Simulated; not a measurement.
# InSiTe3, a composed functional: a self-consistent calculation at fixed positions

Program: an electronic-structure code (development build), plane waves with its own PAW datasets. The cell is strained, with displaced atoms. It was generated, and needn't be a real material.

## Input

Lengths are in Å, energies in eV and positions fractional. Keys for the starting density, mixing and convergence are left out.

```yaml
crystal:
  lattice:
    - [3.541108, 6.131932, 0.001989]
    - [-3.479786, 6.096527, 0.025674]
    - [-0.023883, 0.016105, 7.127157]
  atoms:
    - { symbol: In, position: [0.292711, 0.342682, 0.536046] }
    - { symbol: Si, position: [0.979082, 0.994856, 0.358449] }
    - { symbol: Te, position: [0.018048, 0.636421, 0.229504] }
    - { symbol: Te, position: [0.381746, 0.941518, 0.235502] }
    - { symbol: Te, position: [0.647376, 0.355803, 0.212259] }
kpoints:
  mp_grid: { grid: [3, 3, 3], shift: [0.5, 0.5, 0.5] }
magnetization:
  spin_polarized: false
scf:
  occupations: { method: fermi_dirac }
  lower_state_search: "off"
hamiltonian:
  pseudopotentials: { kind: paw }
  xc: { exchange: rpw86, correlation: lyp }
basis:
  ecutwfc: 420
```

## Result

- Free energy: -27373.1263 eV per cell, -5474.6253 eV per atom (its zero depends on the PAW datasets)
- Energy extrapolated to zero smearing: -27373.0343 eV per cell
- Valence electrons: 65
- k-points at the start of the run: 14
- Spin: not polarised

Electrons near each atom are the smooth valence density's integral over a sphere (radii in Å: In 1.40, Si 1.40, Te 1.40). The spheres may overlap, only waves up to 11 Å⁻¹ are summed, and the values aren't ionic charges.

| Atom | Electrons |
|---|---|
| In 1 | 11.29 |
| Si 2 | 2.99 |
| Te 3 | 14.04 |
| Te 4 | 13.92 |
| Te 5 | 13.96 |

Long-wave Fourier components of the smooth valence density, as the integral over the cell of the density times exp(-iG·r), in electrons:

| h k l | d, Å | Re | Im |
|---|---|---|---|
| 0 0 1 | 7.127 | -6.60 | -42.1 |
| 1 0 0 | 6.115 | -4.89 | -10.1 |
| 1 1 0 | 6.114 | -4.61 | 7.48 |
| 0 1 0 | 6.062 | -7.83 | -4.60 |
| 1 1 1 | 4.651 | 4.01 | -10.1 |
| 1 0 -1 | 4.649 | -2.03 | 8.78 |
| 0 1 1 | 4.636 | 8.38 | 8.34 |
| 1 0 1 | 4.633 | 2.54 | 12.3 |
| 1 1 -1 | 4.630 | 9.09 | -4.42 |
| 0 1 -1 | 4.599 | -4.01 | 6.29 |
| 0 0 2 | 3.563 | -22.9 | -11.6 |
| 2 1 0 | 3.541 | -4.99 | 32.5 |
| 1 -1 0 | 3.510 | -10.8 | -18.7 |
| 1 2 0 | 3.510 | -0.45 | -27.6 |

This state isn't known to be the ground state.
